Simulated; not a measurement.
# BiO8Be2Ag, r2SCAN: a self-consistent calculation at fixed positions

Program: an electronic-structure code (development build), plane waves with its own PAW datasets. The cell is a known structure type with other elements put in, at an estimated volume, with no exact symmetry. It was generated, and needn't be a real material.

## Input

Lengths are in Å, energies in eV and positions fractional. Keys for the starting density, mixing and convergence are left out.

```yaml
crystal:
  lattice:
    - [-0.0849005, 5.00207787, -0.01043323]
    - [4.86414244, -0.0849005, 0.07196457]
    - [2.30570282, 2.47075447, -5.94276818]
  atoms:
    - { symbol: Bi, position: [0.50065, 0.474701, 0.022086] }
    - { symbol: O, position: [0.184425, 0.360802, 0.845781] }
    - { symbol: O, position: [0.654299, 0.046366, 0.138441] }
    - { symbol: O, position: [0.926958, 0.838037, 0.874597] }
    - { symbol: O, position: [0.187153, 0.799273, 0.166868] }
    - { symbol: Be, position: [0.011541, 0.014362, 0.001136] }
    - { symbol: O, position: [0.741372, 0.42604, 0.6454] }
    - { symbol: O, position: [0.59167, 0.394643, 0.335541] }
    - { symbol: O, position: [0.556803, 0.924819, 0.679493] }
    - { symbol: O, position: [0.084906, 0.221644, 0.315753] }
    - { symbol: Ag, position: [0.244096, 0.745011, 0.480882] }
    - { symbol: Be, position: [0.735109, 0.249103, 0.505039] }
kpoints:
  mp_grid: { grid: [4, 4, 3], shift: [0.5, 0.0, 0.0] }
magnetization:
  spin_polarized: false
scf:
  occupations: { method: fermi_dirac }
  lower_state_search: "off"
hamiltonian:
  pseudopotentials: { kind: paw }
  xc: r2scan
basis:
  ecutwfc: 500
```

## Result

- Free energy: -24733.4101 eV per cell, -2061.1175 eV per atom (its zero depends on the PAW datasets)
- Energy extrapolated to zero smearing: -24733.1965 eV per cell
- Valence electrons: 86
- k-points at the start of the run: 24
- Spin: not polarised

Electrons near each atom are the smooth valence density's integral over a sphere (radii in Å: Bi 1.40, O 0.95, Be 1.31, Ag 1.40). The spheres may overlap, only waves up to 11 Å⁻¹ are summed, and the values aren't ionic charges.

| Atom | Electrons |
|---|---|
| Bi 1 | 12.47 |
| O 2 | 5.46 |
| O 3 | 5.47 |
| O 4 | 5.49 |
| O 5 | 5.46 |
| Be 6 | 3.93 |
| O 7 | 5.51 |
| O 8 | 5.53 |
| O 9 | 5.42 |
| O 10 | 5.45 |
| Ag 11 | 17.63 |
| Be 12 | 4.80 |

Long-wave Fourier components of the smooth valence density, as its integral over the cell times exp(-iG·r), in electrons:

| h k l | d, Å | Re | Im |
|---|---|---|---|
| 0 0 1 | 5.972 | -2.11 | -4.60 |
| 1 0 1 | 4.617 | -9.98 | 11.2 |
| 1 0 0 | 4.606 | -8.42 | -10.2 |
| 0 1 0 | 4.548 | -7.23 | 8.18 |
| 0 1 1 | 4.457 | -4.97 | -10.7 |
| 1 -1 0 | 3.546 | -6.60 | -1.73 |
| 1 1 1 | 3.427 | -7.28 | -2.39 |
| 0 1 -1 | 3.124 | 1.25 | -6.64 |
| 1 0 2 | 3.119 | 4.15 | 1.28 |
| 1 0 -1 | 3.109 | 2.90 | 6.24 |
| 1 -1 1 | 3.081 | 19.4 | 4.09 |
| 0 1 2 | 3.037 | -4.43 | 7.91 |
| 1 -1 -1 | 3.018 | 23.9 | -0.56 |
| 1 1 0 | 2.995 | 21.0 | 4.13 |

This state isn't known to be the ground state.
